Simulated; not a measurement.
# Rh2Ag2Te8, PBE: a self-consistent calculation at fixed positions

Program: an electronic-structure code (development build), plane waves with its own PAW datasets. The cell is disordered. It was generated, and needn't be a real material.

## Input

Lengths are in Å, energies in eV and positions fractional. Keys for the starting density, mixing and convergence are left out.

```yaml
crystal:
  lattice:
    - [6.973095, -1.517185, -0.942782]
    - [0.6672, 7.361564, 1.620504]
    - [0.082519, 0.769436, 6.99808]
  atoms:
    - { symbol: Rh, position: [0.563476, 0.199447, 0.651047] }
    - { symbol: Rh, position: [0.294442, 0.827517, 0.777991] }
    - { symbol: Ag, position: [0.12143, 0.19971, 0.510122] }
    - { symbol: Ag, position: [0.440146, 0.24186, 0.049373] }
    - { symbol: Te, position: [0.075879, 0.420032, 0.797402] }
    - { symbol: Te, position: [0.12996, 0.569087, 0.159749] }
    - { symbol: Te, position: [0.866541, 0.023308, 0.98916] }
    - { symbol: Te, position: [0.797684, 0.688549, 0.814872] }
    - { symbol: Te, position: [0.725566, 0.995485, 0.397007] }
    - { symbol: Te, position: [0.722048, 0.489753, 0.269666] }
    - { symbol: Te, position: [0.189861, 0.905236, 0.31747] }
    - { symbol: Te, position: [0.463068, 0.60895, 0.51335] }
kpoints:
  mp_grid: { grid: [3, 3, 3], shift: [0.0, 0.0, 0.0] }
magnetization:
  spin_polarized: false
scf:
  occupations: { method: fermi_dirac }
  lower_state_search: "off"
hamiltonian:
  pseudopotentials: { kind: paw }
  xc: pbe
basis:
  ecutwfc: 420
```

## Result

- Free energy: -83820.3164 eV per cell, -6985.0264 eV per atom (its zero depends on the PAW datasets)
- Energy extrapolated to zero smearing: -83820.1220 eV per cell
- Valence electrons: 200
- k-points at the start of the run: 14
- Spin: not polarised

Electrons near each atom are the smooth valence density's integral over a sphere (radii in Å: Rh 1.40, Ag 1.40, Te 1.40). The spheres may overlap, only waves up to 11 Å⁻¹ are summed, and the values aren't ionic charges.

| Atom | Electrons |
|---|---|
| Rh 1 | 15.77 |
| Rh 2 | 15.75 |
| Ag 3 | 17.85 |
| Ag 4 | 17.81 |
| Te 5 | 13.93 |
| Te 6 | 13.97 |
| Te 7 | 13.93 |
| Te 8 | 13.92 |
| Te 9 | 13.92 |
| Te 10 | 13.94 |
| Te 11 | 13.96 |
| Te 12 | 13.93 |

Long-wave Fourier components of the smooth valence density, as its integral over the cell times exp(-iG·r), in electrons:

| h k l | d, Å | Re | Im |
|---|---|---|---|
| 0 1 0 | 7.126 | 2.62 | -8.43 |
| 1 0 0 | 7.083 | 0.60 | -8.55 |
| 0 0 1 | 6.636 | -8.52 | 4.83 |
| 0 1 1 | 5.825 | -8.28 | 2.94 |
| 1 -1 0 | 5.322 | -1.10 | -5.87 |
| 1 0 -1 | 5.107 | 8.06 | 7.28 |
| 1 -1 -1 | 4.951 | 0.90 | -10.3 |
| 1 1 0 | 4.770 | 0.78 | 10.5 |
| 1 0 1 | 4.616 | 14.0 | 0.07 |
| 0 1 -1 | 4.251 | -6.72 | 2.32 |
| 1 1 1 | 4.152 | -9.08 | 14.6 |
| 1 -1 1 | 3.646 | -16.7 | -20.8 |
| 1 1 -1 | 3.644 | -14.9 | 43.0 |
| 0 2 1 | 3.636 | 0.76 | -27.7 |

This state isn't known to be the ground state.
